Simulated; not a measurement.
# Sn4Nd4Ni4, r2SCAN: a self-consistent calculation at fixed positions

Program: an electronic-structure code (development build), plane waves with its own PAW datasets. The cell matches entry 1522792 of the Crystallography Open Database, at 1.016 times its volume per atom.

## Input

Lengths are in Å, energies in eV and positions fractional. Keys for the starting density, mixing and convergence are left out.

```yaml
crystal:
  lattice:
    - [7.36485668, 0.0, 0.0]
    - [0.0, 4.53956695, 0.0]
    - [0.0, 0.0, 7.76703316]
  atoms:
    - { symbol: Sn, position: [0.301, 0.25, 0.41] }
    - { symbol: Sn, position: [0.199, 0.75, 0.91] }
    - { symbol: Sn, position: [0.801, 0.25, 0.09] }
    - { symbol: Sn, position: [0.699, 0.75, 0.59] }
    - { symbol: Nd, position: [0.0, 0.25, 0.7] }
    - { symbol: Nd, position: [0.5, 0.75, 0.2] }
    - { symbol: Nd, position: [0.5, 0.25, 0.8] }
    - { symbol: Nd, position: [0.0, 0.75, 0.3] }
    - { symbol: Ni, position: [0.199, 0.25, 0.09] }
    - { symbol: Ni, position: [0.301, 0.75, 0.59] }
    - { symbol: Ni, position: [0.699, 0.25, 0.41] }
    - { symbol: Ni, position: [0.801, 0.75, 0.91] }
kpoints:
  mp_grid: { grid: [3, 4, 3], shift: [0.5, 0.0, 0.5] }
magnetization:
  spin_polarized: false
scf:
  occupations: { method: methfessel_paxton, width: 0.0454 }
  lower_state_search: standard
hamiltonian:
  pseudopotentials: { kind: paw }
  xc: r2scan
basis:
  ecutwfc: 500
```

## Result

- Free energy: -76911.9650 eV per cell, -6409.3304 eV per atom (its zero depends on the PAW datasets)
- Energy extrapolated to zero smearing: -76911.9628 eV per cell
- Valence electrons: 184
- k-points at the start of the run: 12
- Spin: not polarised

Electrons near each atom are the smooth valence density's integral over a sphere (radii in Å: Sn 1.40, Nd 1.40, Ni 1.38). The spheres may overlap, only waves up to 11 Å⁻¹ are summed, and the values aren't ionic charges.

| Atom | Electrons |
|---|---|
| Sn 1 | 12.49 |
| Sn 2 | 12.49 |
| Sn 3 | 12.49 |
| Sn 4 | 12.49 |
| Nd 5 | 11.52 |
| Nd 6 | 11.52 |
| Nd 7 | 11.52 |
| Nd 8 | 11.52 |
| Ni 9 | 17.54 |
| Ni 10 | 17.54 |
| Ni 11 | 17.54 |
| Ni 12 | 17.54 |

Long-wave Fourier components of the smooth valence density, as its integral over the cell times exp(-iG·r), in electrons:

| h k l | d, Å | Re | Im |
|---|---|---|---|
| 1 0 1 | 5.344 | 16.6 | 0.00 |
| 1 0 -1 | 5.344 | 16.6 | 0.00 |
| 0 1 1 | 3.919 | -21.3 | 0.00 |
| 0 1 -1 | 3.919 | 21.3 | 0.00 |
| 0 0 2 | 3.884 | 15.0 | 0.00 |
| 2 0 0 | 3.682 | -46.0 | 0.00 |
| 1 1 1 | 3.460 | -17.2 | 0.00 |
| 1 1 -1 | 3.460 | -17.2 | 0.00 |
| 1 -1 1 | 3.460 | 17.2 | 0.00 |
| 1 -1 -1 | 3.460 | 17.2 | 0.00 |
| 1 0 2 | 3.435 | -18.5 | 0.00 |
| 1 0 -2 | 3.435 | 18.5 | 0.00 |
| 2 0 1 | 3.327 | -6.87 | 0.00 |
| 2 0 -1 | 3.327 | 6.87 | 0.00 |

This state isn't known to be the ground state.
